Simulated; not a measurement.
# Mn2Sn2Ir2, PBEsol with spin-orbit coupling: a self-consistent calculation at fixed positions

Program: an electronic-structure code (development build), plane waves with its own PAW datasets. The cell matches entry 1522487 of the Crystallography Open Database, at 1.011 times its volume per atom.

## Input

Lengths are in Å, energies in eV and positions fractional. Keys for the starting density, mixing and convergence are left out.

```yaml
crystal:
  lattice:
    - [3.10225846, 3.10225846, 6.20451692]
    - [-3.10225846, 3.10225846, 0.0]
    - [3.10225846, 3.10225846, 0.0]
  atoms:
    - { symbol: Mn, position: [0.0, 0.0, 0.0], spin: 4.5, spin_axis: [-0.6096, 0.54297, 0.57755] }
    - { symbol: Mn, position: [0.5, 0.5, 0.0], spin: 4.5, spin_axis: [-0.6096, 0.54297, 0.57755] }
    - { symbol: Sn, position: [0.25, 0.0, 0.25] }
    - { symbol: Sn, position: [0.75, 0.5, 0.25] }
    - { symbol: Ir, position: [0.0, 0.5, 0.5], spin: 1, spin_axis: [-0.6096, 0.54297, 0.57755] }
    - { symbol: Ir, position: [0.5, 0.0, 0.5], spin: 1, spin_axis: [-0.6096, 0.54297, 0.57755] }
kpoints:
  mp_grid: { grid: [3, 4, 5], shift: [0.5, 0.0, 0.5] }
magnetization:
  noncollinear: true
  spin_orbit: true
scf:
  occupations: { method: fermi_dirac }
hamiltonian:
  pseudopotentials: { kind: paw_fr }
  xc: pbesol
basis:
  ecutwfc: 420
```

## Result

- Free energy: -43299.4972 eV per cell, -7216.5829 eV per atom (its zero depends on the PAW datasets)
- Energy extrapolated to zero smearing: -43299.4234 eV per cell
- Valence electrons: 92
- k-points at the start of the run: 60
- Spin: spinor wavefunctions
- Total spin moment of the cell: about (-5.0, 5.0, 0.1) μB

Electrons near each atom are the smooth valence density's integral over a sphere (radii in Å: Mn 1.40, Sn 1.40, Ir 1.40). The spheres may overlap, only waves up to 11 Å⁻¹ are summed, and the values aren't ionic charges. The spin moments are the program's own, under a smooth weight round each atom that overlaps its neighbours', so an atom can show some of a neighbour's spin and they needn't add up to the total.

| Atom | Electrons | Spin moment (x, y, z), μB |
|---|---|---|
| Mn 1 | 14.13 | -2.37, 2.37, 0.02 |
| Mn 2 | 14.13 | -2.37, 2.37, 0.02 |
| Sn 3 | 12.61 | 0.01, -0.01, 0.00 |
| Sn 4 | 12.61 | 0.01, -0.01, 0.00 |
| Ir 5 | 15.85 | 0.01, -0.01, 0.00 |
| Ir 6 | 15.85 | 0.01, -0.01, 0.00 |

Long-wave Fourier components of the smooth valence density, as its integral over the cell times exp(-iG·r), in electrons:

| h k l | d, Å | Re | Im |
|---|---|---|---|
| 0 0 1 | 3.582 | -0.42 | -18.6 |
| 1 1 0 | 3.582 | -0.42 | -18.6 |
| 1 -1 0 | 3.582 | -0.42 | -18.6 |
| 2 0 1 | 3.582 | -0.42 | 18.6 |
| 1 1 1 | 3.102 | 24.7 | 0.00 |
| 1 -1 1 | 3.102 | 24.7 | 0.00 |
| 2 0 0 | 3.102 | 24.7 | 0.00 |
| 3 1 1 | 2.194 | 41.4 | 0.00 |
| 3 -1 1 | 2.194 | 41.4 | 0.00 |
| 0 2 0 | 2.194 | 41.4 | 0.00 |
| 1 1 -1 | 2.194 | 41.4 | 0.00 |
| 1 -1 -1 | 2.194 | 41.4 | 0.00 |
| 2 0 2 | 2.194 | 41.4 | 0.00 |
| 0 2 1 | 1.871 | 4.10 | -9.33 |

This state isn't known to be the ground state.
